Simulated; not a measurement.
# Sc4H8, r2SCAN: a self-consistent calculation at fixed positions

Program: an electronic-structure code (development build), plane waves with its own PAW datasets. The cell is strained, with displaced atoms. It was generated, and needn't be a real material.

## Input

Lengths are in Å, energies in eV and positions fractional. Keys for the starting density, mixing and convergence are left out.

```yaml
crystal:
  lattice:
    - [-2.479363, 2.417932, 4.847321]
    - [2.463283, -2.459489, 4.86006]
    - [2.466791, 2.434178, -0.014409]
  atoms:
    - { symbol: Sc, position: [0.005398, 0.989009, 0.014756] }
    - { symbol: Sc, position: [0.998891, 0.500532, 0.508959] }
    - { symbol: Sc, position: [0.495236, 0.005255, 0.487628] }
    - { symbol: Sc, position: [0.505651, 0.495692, 0.004157] }
    - { symbol: H, position: [0.116477, 0.116517, 0.505496] }
    - { symbol: H, position: [0.123492, 0.623063, 0.000643] }
    - { symbol: H, position: [0.620244, 0.132471, 0.027726] }
    - { symbol: H, position: [0.623313, 0.621166, 0.507183] }
    - { symbol: H, position: [0.381938, 0.375343, 0.486075] }
    - { symbol: H, position: [0.366861, 0.862753, 0.992273] }
    - { symbol: H, position: [0.880224, 0.375121, 0.010324] }
    - { symbol: H, position: [0.887379, 0.873828, 0.512805] }
kpoints:
  mp_grid: { grid: [3, 3, 5], shift: [0.5, 0.5, 0.0] }
magnetization:
  spin_polarized: false
scf:
  occupations: { method: fermi_dirac, width: 0.0868 }
  lower_state_search: "off"
hamiltonian:
  pseudopotentials: { kind: paw }
  xc: r2scan
basis:
  ecutwfc: 500
```

## Result

- Free energy: -8698.6925 eV per cell, -724.8910 eV per atom (its zero depends on the PAW datasets)
- Energy extrapolated to zero smearing: -8698.6483 eV per cell
- Valence electrons: 52
- k-points at the start of the run: 23
- Spin: not polarised

Electrons near each atom are the smooth valence density's integral over a sphere (radii in Å: Sc 1.40, H 0.66). The spheres may overlap, only waves up to 11 Å⁻¹ are summed, and the values aren't ionic charges.

| Atom | Electrons |
|---|---|
| Sc 1 | 9.55 |
| Sc 2 | 9.51 |
| Sc 3 | 9.49 |
| Sc 4 | 9.55 |
| H 5 | 0.70 |
| H 6 | 0.71 |
| H 7 | 0.71 |
| H 8 | 0.70 |
| H 9 | 0.71 |
| H 10 | 0.70 |
| H 11 | 0.70 |
| H 12 | 0.70 |

Long-wave Fourier components of the smooth valence density, as its integral over the cell times exp(-iG·r), in electrons:

| h k l | d, Å | Re | Im |
|---|---|---|---|
| 0 1 0 | 5.657 | -0.11 | 0.15 |
| 1 0 0 | 5.637 | 0.10 | -0.26 |
| 1 1 0 | 4.854 | 0.31 | 0.23 |
| 1 -1 0 | 3.472 | -0.01 | -1.85 |
| 0 0 1 | 3.465 | 0.02 | -1.11 |
| 1 0 -1 | 2.973 | -0.07 | -0.47 |
| 0 1 1 | 2.963 | -0.36 | -0.76 |
| 0 1 -1 | 2.947 | 0.12 | 1.64 |
| 1 2 0 | 2.937 | 0.21 | 0.80 |
| 1 0 1 | 2.932 | -0.01 | 0.63 |
| 2 1 0 | 2.929 | -0.03 | 0.22 |
| 1 1 -1 | 2.831 | 23.4 | 0.73 |
| 0 2 0 | 2.829 | 23.6 | 0.71 |
| 2 0 0 | 2.819 | 23.9 | -0.40 |

This state isn't known to be the ground state.
